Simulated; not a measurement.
# Ge2Mo2Y2, a composed functional: a self-consistent calculation at fixed positions

Program: an electronic-structure code (development build), plane waves with its own PAW datasets. The cell is a known structure type with other elements put in, then strained and with its atoms displaced. It was generated, and needn't be a real material.

## Input

Lengths are in Å, energies in eV and positions fractional. Keys for the starting density, mixing and convergence are left out.

```yaml
crystal:
  lattice:
    - [-0.055594, 4.006001, -0.022901]
    - [4.012681, -0.055594, -0.02088]
    - [2.017884, 2.018354, -7.895607]
  atoms:
    - { symbol: Ge, position: [0.115911, 0.136619, 0.736058] }
    - { symbol: Ge, position: [0.844286, 0.877006, 0.271246] }
    - { symbol: Mo, position: [0.489819, 0.012402, 0.01283] }
    - { symbol: Mo, position: [0.979131, 0.524358, 0.000248] }
    - { symbol: "Y", position: [0.350953, 0.324666, 0.344563] }
    - { symbol: "Y", position: [0.631662, 0.662878, 0.662797] }
kpoints:
  mp_grid: { grid: [5, 5, 3], shift: [0.0, 0.5, 0.5] }
magnetization:
  spin_polarized: false
scf:
  occupations: { method: fermi_dirac }
  lower_state_search: "off"
hamiltonian:
  pseudopotentials: { kind: paw }
  xc: { exchange: rpbe, correlation: lda }
basis:
  ecutwfc: 420
```

## Result

- Free energy: -26492.4202 eV per cell, -4415.4034 eV per atom (its zero depends on the PAW datasets)
- Energy extrapolated to zero smearing: -26492.3352 eV per cell
- Valence electrons: 78
- k-points at the start of the run: 38
- Spin: not polarised

Electrons near each atom are the smooth valence density's integral over a sphere (radii in Å: Ge 1.40, Mo 1.40, Y 1.40). The spheres may overlap, only waves up to 11 Å⁻¹ are summed, and the values aren't ionic charges.

| Atom | Electrons |
|---|---|
| Ge 1 | 13.14 |
| Ge 2 | 13.17 |
| Mo 3 | 12.51 |
| Mo 4 | 12.51 |
| Y 5 | 8.98 |
| Y 6 | 8.95 |

Long-wave Fourier components of the smooth valence density, as its integral over the cell times exp(-iG·r), in electrons:

| h k l | d, Å | Re | Im |
|---|---|---|---|
| 0 0 1 | 7.873 | 12.1 | -0.74 |
| 0 0 2 | 3.937 | -8.13 | -0.34 |
| 0 1 1 | 3.897 | 7.82 | -1.07 |
| 1 0 1 | 3.892 | 10.6 | 2.83 |
| 0 1 0 | 3.877 | 8.55 | -0.19 |
| 1 0 0 | 3.871 | 5.64 | 2.01 |
| 0 1 2 | 3.203 | -5.61 | 0.75 |
| 1 0 2 | 3.201 | -5.40 | 0.70 |
| 0 1 -1 | 3.171 | -4.90 | 2.32 |
| 1 0 -1 | 3.166 | -5.33 | -1.68 |
| 1 -1 0 | 2.874 | 14.2 | 0.22 |
| 1 1 1 | 2.796 | 13.8 | 2.63 |
| 1 -1 1 | 2.701 | -21.0 | -2.50 |
| 1 -1 -1 | 2.699 | -19.4 | -4.11 |

This state isn't known to be the ground state.
